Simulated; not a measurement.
# C3AlWGe2, PBE: a self-consistent calculation at fixed positions

Program: an electronic-structure code (development build), plane waves with its own PAW datasets. The cell is a stack of two films. It was generated, and needn't be a real material.

## Input

Lengths are in Å, energies in eV and positions fractional. Keys for the starting density, mixing and convergence are left out.

```yaml
crystal:
  lattice:
    - [2.937659, 0.000394, 1.0e-05]
    - [-0.633565, -2.768001, 0.000485]
    - [3.7e-05, -0.001956, 11.104953]
  atoms:
    - { symbol: C, position: [0.228917, 0.883317, 0.319569] }
    - { symbol: C, position: [0.900914, 0.218217, 0.062658] }
    - { symbol: C, position: [0.579292, 0.532605, 0.192522] }
    - { symbol: Al, position: [0.240396, 0.87277, 0.123764] }
    - { symbol: W, position: [0.282974, 0.991638, 0.891791] }
    - { symbol: Ge, position: [0.290192, 0.02038, 0.522343] }
    - { symbol: Ge, position: [0.78747, 0.513891, 0.702742] }
kpoints:
  mp_grid: { grid: [6, 6, 2], shift: [0.5, 0.5, 0.0] }
magnetization:
  spin_polarized: false
scf:
  occupations: { method: fermi_dirac }
  lower_state_search: "off"
hamiltonian:
  pseudopotentials: { kind: paw }
  xc: pbe
basis:
  ecutwfc: 420
```

## Result

- Free energy: -20251.7763 eV per cell, -2893.1109 eV per atom (its zero depends on the PAW datasets)
- Energy extrapolated to zero smearing: -20251.7209 eV per cell
- Valence electrons: 57
- k-points at the start of the run: 36
- Spin: not polarised

Electrons near each atom are the smooth valence density's integral over a sphere (radii in Å: C 1.06, Al 1.40, W 1.40, Ge 1.40). The spheres may overlap, only waves up to 11 Å⁻¹ are summed, and the values aren't ionic charges.

| Atom | Electrons |
|---|---|
| C 1 | 3.19 |
| C 2 | 3.93 |
| C 3 | 3.73 |
| Al 4 | 4.48 |
| W 5 | 12.33 |
| Ge 6 | 12.78 |
| Ge 7 | 12.97 |

Long-wave Fourier components of the smooth valence density, as its integral over the cell times exp(-iG·r), in electrons:

| h k l | d, Å | Re | Im |
|---|---|---|---|
| 0 0 1 | 11.105 | -1.81 | 12.7 |
| 0 0 2 | 5.553 | 1.70 | -3.18 |
| 0 0 3 | 3.702 | -4.96 | 4.21 |
| 1 0 0 | 2.864 | -1.36 | -6.89 |
| 0 0 4 | 2.776 | 4.54 | 4.20 |
| 1 0 1 | 2.773 | -2.45 | 4.84 |
| 1 0 -1 | 2.773 | 5.36 | 1.50 |
| 0 1 0 | 2.768 | 6.69 | -0.07 |
| 0 1 1 | 2.686 | -1.84 | -4.06 |
| 0 1 -1 | 2.686 | -2.15 | 2.21 |
| 1 0 2 | 2.545 | 8.63 | -16.6 |
| 1 0 -2 | 2.545 | -12.3 | -13.5 |
| 0 1 2 | 2.478 | 15.3 | 5.72 |
| 0 1 -2 | 2.477 | 19.1 | -13.5 |

This state isn't known to be the ground state.
